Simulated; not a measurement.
# Ru7Sn4Fe4, a composed functional: a self-consistent calculation at fixed positions

Program: an electronic-structure code (development build), plane waves with its own PAW datasets. The system is an isolated atom, molecule or cluster in a periodic box.

## Input

Lengths are in Å, energies in eV and positions fractional. Keys for the starting density, mixing and convergence are left out.

```yaml
crystal:
  lattice:
    - [13.567283, 0.0, 0.0]
    - [0.0, 13.567283, 0.0]
    - [0.0, 0.0, 13.567283]
  atoms:
    - { symbol: Ru, position: [0.5, 0.5, 0.268115189] }
    - { symbol: Ru, position: [0.5, 0.268115189, 0.5] }
    - { symbol: Sn, position: [0.615942405, 0.384057595, 0.384057595] }
    - { symbol: Ru, position: [0.731884811, 0.5, 0.5] }
    - { symbol: Ru, position: [0.268115189, 0.5, 0.5] }
    - { symbol: Sn, position: [0.384057595, 0.615942405, 0.384057595] }
    - { symbol: Ru, position: [0.5, 0.731884811, 0.5] }
    - { symbol: Sn, position: [0.384057595, 0.384057595, 0.615942405] }
    - { symbol: Ru, position: [0.5, 0.5, 0.731884811] }
    - { symbol: Fe, position: [0.384057595, 0.384057595, 0.384057595] }
    - { symbol: Sn, position: [0.615942405, 0.615942405, 0.615942405] }
    - { symbol: Ru, position: [0.5, 0.5, 0.5] }
    - { symbol: Fe, position: [0.615942405, 0.615942405, 0.384057595] }
    - { symbol: Fe, position: [0.615942405, 0.384057595, 0.615942405] }
    - { symbol: Fe, position: [0.384057595, 0.615942405, 0.615942405] }
kpoints:
  mp_grid: { grid: [1, 1, 1], shift: [0.0, 0.0, 0.0] }
magnetization:
  spin_polarized: false
scf:
  occupations: { method: fermi_dirac, width: 0.0969 }
  lower_state_search: "off"
hamiltonian:
  pseudopotentials: { kind: paw }
  xc:
    exchange: { pbe: { weight: 1.0, kappa: 0.957, mu: 0.1273 } }
    correlation: lyp
basis:
  ecutwfc: 420
```

## Result

- Free energy: -82185.1038 eV per cell, -5479.0069 eV per atom (its zero depends on the PAW datasets)
- Energy extrapolated to zero smearing: -82184.3122 eV per cell
- Valence electrons: 232
- k-points at the start of the run: 1
- Spin: not polarised

Electrons near each atom are the smooth valence density's integral over a sphere (radii in Å: Ru 1.40, Sn 1.40, Fe 1.40). The spheres may overlap, only waves up to 11 Å⁻¹ are summed, and the values aren't ionic charges.

| Atom | Electrons |
|---|---|
| Ru 1 | 14.82 |
| Ru 2 | 14.82 |
| Sn 3 | 12.29 |
| Ru 4 | 14.82 |
| Ru 5 | 14.82 |
| Sn 6 | 12.29 |
| Ru 7 | 14.82 |
| Sn 8 | 12.29 |
| Ru 9 | 14.82 |
| Fe 10 | 15.18 |
| Sn 11 | 12.29 |
| Ru 12 | 15.06 |
| Fe 13 | 15.18 |
| Fe 14 | 15.18 |
| Fe 15 | 15.18 |

Long-wave Fourier components of the smooth valence density, as its integral over the cell times exp(-iG·r), in electrons:

| h k l | d, Å | Re | Im |
|---|---|---|---|
| 0 0 1 | 13.567 | -169 | 0.00 |
| 0 1 0 | 13.567 | -169 | 0.00 |
| 1 0 0 | 13.567 | -169 | 0.00 |
| 0 1 1 | 9.594 | 116 | 0.00 |
| 0 1 -1 | 9.594 | 116 | 0.00 |
| 1 0 1 | 9.594 | 116 | 0.00 |
| 1 0 -1 | 9.594 | 116 | 0.00 |
| 1 1 0 | 9.594 | 116 | 0.00 |
| 1 -1 0 | 9.594 | 116 | 0.00 |
| 1 1 1 | 7.833 | -71.4 | 2.67 |
| 1 1 -1 | 7.833 | -71.4 | -2.67 |
| 1 -1 1 | 7.833 | -71.4 | -2.67 |
| 1 -1 -1 | 7.833 | -71.4 | 2.67 |
| 0 0 2 | 6.784 | 56.0 | 0.00 |

This state isn't known to be the ground state.
